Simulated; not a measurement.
# Ir3PrB2, r2SCAN +U: a self-consistent calculation at fixed positions

Program: an electronic-structure code (development build), plane waves with its own PAW datasets. The cell is a slab in vacuum. It was generated, and needn't be a real material.

## Input

Lengths are in Å, energies in eV and positions fractional. Keys for the starting density, mixing and convergence are left out.

```yaml
crystal:
  lattice:
    - [6.506286, 0.0, 0.0]
    - [2.357766, -4.870113, 0.0]
    - [0.0, 0.0, 19.21725327]
  atoms:
    - { symbol: Ir, position: [0.333803, 0.569098, 0.51753041], spin: 1.0 }
    - { symbol: Ir, position: [0.346537, 0.053915, 0.51068016], spin: 1.0 }
    - { symbol: Ir, position: [0.975493, 0.492707, 0.44231087], spin: 1.0 }
    - { symbol: Pr, position: [0.837337, 0.055067, 0.50425709], spin: 2.0 }
    - { symbol: B, position: [0.05361, 0.489962, 0.55768913], spin: 0.0 }
    - { symbol: B, position: [0.626357, 0.694335, 0.47127079], spin: 0.0 }
kpoints:
  mp_grid: { grid: [3, 4, 1], shift: [0.5, 0.0, 0.0] }
magnetization:
  spin_polarized: true
scf:
  occupations: { method: fermi_dirac }
hamiltonian:
  pseudopotentials: { kind: paw }
  xc: r2scan
  hubbard:
    projectors: all-electron-ortho-atomic
    sites:
      - { species: Ir, l: d, u_eff: 2.47 }
      - { species: Pr, l: f, u_eff: 3.67 }
efield:
  axis: 3
  dipole_correction: true
basis:
  ecutwfc: 500
```

## Result

- Free energy: -43096.3096 eV per cell, -7182.7183 eV per atom (its zero depends on the PAW datasets)
- Energy extrapolated to zero smearing: -43096.2584 eV per cell
- Valence electrons: 70
- k-points at the start of the run: 7
- Spin: collinear
- Total spin moment of the cell: about 3.7 μB

Electrons near each atom are the smooth valence density's integral over a sphere (radii in Å: Ir 1.40, Pr 1.40, B 1.15). The spheres may overlap, only waves up to 11 Å⁻¹ are summed, and the values aren't ionic charges. The spin moments are the program's own, from other spheres that don't overlap.

| Atom | Electrons | Spin moment, μB |
|---|---|---|
| Ir 1 | 15.87 | 0.73 |
| Ir 2 | 15.92 | 0.49 |
| Ir 3 | 15.96 | 0.18 |
| Pr 4 | 10.23 | 1.98 |
| B 5 | 2.43 | -0.07 |
| B 6 | 2.60 | -0.08 |

Long-wave Fourier components of the smooth valence density, as the integral over the cell of the density times exp(-iG·r), in electrons:

| h k l | d, Å | Re | Im |
|---|---|---|---|
| 0 0 1 | 19.217 | -67.3 | -2.11 |
| 0 0 2 | 9.609 | 59.9 | 3.51 |
| 0 0 3 | 6.406 | -49.5 | -3.73 |
| 1 0 0 | 5.856 | 4.29 | -13.3 |
| 1 0 1 | 5.602 | 0.11 | 8.02 |
| 1 0 -1 | 5.602 | -6.61 | 18.4 |
| 1 0 2 | 5.001 | -5.83 | -3.34 |
| 1 0 -2 | 5.001 | 6.67 | -22.3 |
| 1 1 0 | 4.953 | -9.65 | 1.22 |
| 0 1 0 | 4.870 | -7.85 | -0.31 |
| 0 0 4 | 4.804 | 38.0 | 2.62 |
| 1 1 1 | 4.796 | 6.57 | 3.44 |
| 1 1 -1 | 4.796 | 10.6 | -6.10 |
| 0 1 1 | 4.721 | 6.62 | 4.17 |

A later search on this cell and these settings reached a lower state, so the state above isn't the ground state. An open f shell has many self-consistent states, and a run often ends in a higher one.
